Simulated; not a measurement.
# Co2Cl2O2, r2SCAN with spin-orbit coupling: a self-consistent calculation at fixed positions

Program: an electronic-structure code (development build), plane waves with its own PAW datasets. The cell is a known structure type with other elements put in, then strained and with its atoms displaced. It was generated, and needn't be a real material.

## Input

Lengths are in Å, energies in eV and positions fractional. Keys for the starting density, mixing and convergence are left out.

```yaml
crystal:
  lattice:
    - [3.725127, 0.039221, 0.043201]
    - [0.08001, 7.713723, -0.019024]
    - [0.038017, -0.008206, 3.536715]
  atoms:
    - { symbol: Co, position: [0.019512, 0.106149, 0.502733], spin: 3, spin_axis: [0.01075, -0.00232, 0.99994] }
    - { symbol: Co, position: [0.489761, 0.907432, 0.995783], spin: -3, spin_axis: [0.01075, -0.00232, 0.99994] }
    - { symbol: Cl, position: [0.012621, 0.307024, 0.994871] }
    - { symbol: Cl, position: [0.508493, 0.695675, 0.508255] }
    - { symbol: O, position: [0.991122, 0.923666, 0.006303] }
    - { symbol: O, position: [0.497506, 0.085064, 0.505511] }
kpoints:
  mp_grid: { grid: [5, 3, 5], shift: [0.5, 0.5, 0.0] }
magnetization:
  noncollinear: true
  spin_orbit: true
scf:
  occupations: { method: fermi_dirac, width: 0.0229 }
hamiltonian:
  pseudopotentials: { kind: paw_fr }
  xc: r2scan
basis:
  ecutwfc: 500
```

## Result

- Free energy: -13563.8254 eV per cell, -2260.6376 eV per atom (its zero depends on the PAW datasets)
- Energy extrapolated to zero smearing: -13563.8232 eV per cell
- Valence electrons: 60
- k-points at the start of the run: 75
- Spin: spinor wavefunctions
- Total spin moment of the cell: about (0.0, 0.0, -0.5) μB

Electrons near each atom are the smooth valence density's integral over a sphere (radii in Å: Co 1.39, Cl 1.28, O 0.95). The spheres may overlap, only waves up to 11 Å⁻¹ are summed, and the values aren't ionic charges. The spin moments are the program's own, under a smooth weight round each atom that overlaps its neighbours', so an atom can show some of a neighbour's spin and they needn't add up to the total.

| Atom | Electrons | Spin moment (x, y, z), μB |
|---|---|---|
| Co 1 | 16.85 | 0.02, -0.01, 2.23 |
| Co 2 | 16.75 | -0.03, 0.01, -2.57 |
| Cl 3 | 6.20 | 0.00, 0.00, 0.14 |
| Cl 4 | 6.18 | 0.00, 0.00, -0.21 |
| O 5 | 5.67 | -0.01, 0.00, -0.52 |
| O 6 | 5.68 | 0.00, 0.00, 0.37 |

Long-wave Fourier components of the smooth valence density, as its integral over the cell times exp(-iG·r), in electrons:

| h k l | d, Å | Re | Im |
|---|---|---|---|
| 0 1 0 | 7.712 | 31.5 | -1.32 |
| 0 2 0 | 3.856 | 6.78 | -0.92 |
| 1 0 0 | 3.724 | -0.08 | -2.46 |
| 0 0 1 | 3.536 | 0.01 | 0.93 |
| 1 1 0 | 3.381 | -1.81 | -19.8 |
| 1 -1 0 | 3.326 | 0.57 | 16.1 |
| 0 1 -1 | 3.221 | 0.65 | 11.8 |
| 0 1 1 | 3.208 | 0.74 | 12.4 |
| 1 2 0 | 2.707 | -2.18 | -11.9 |
| 1 -2 0 | 2.651 | -0.73 | 11.0 |
| 0 2 -1 | 2.613 | 2.09 | 32.0 |
| 0 2 1 | 2.599 | 2.47 | 31.8 |
| 1 0 1 | 2.593 | -9.27 | 0.15 |
| 0 3 0 | 2.571 | -1.76 | 0.72 |

This state isn't known to be the ground state.
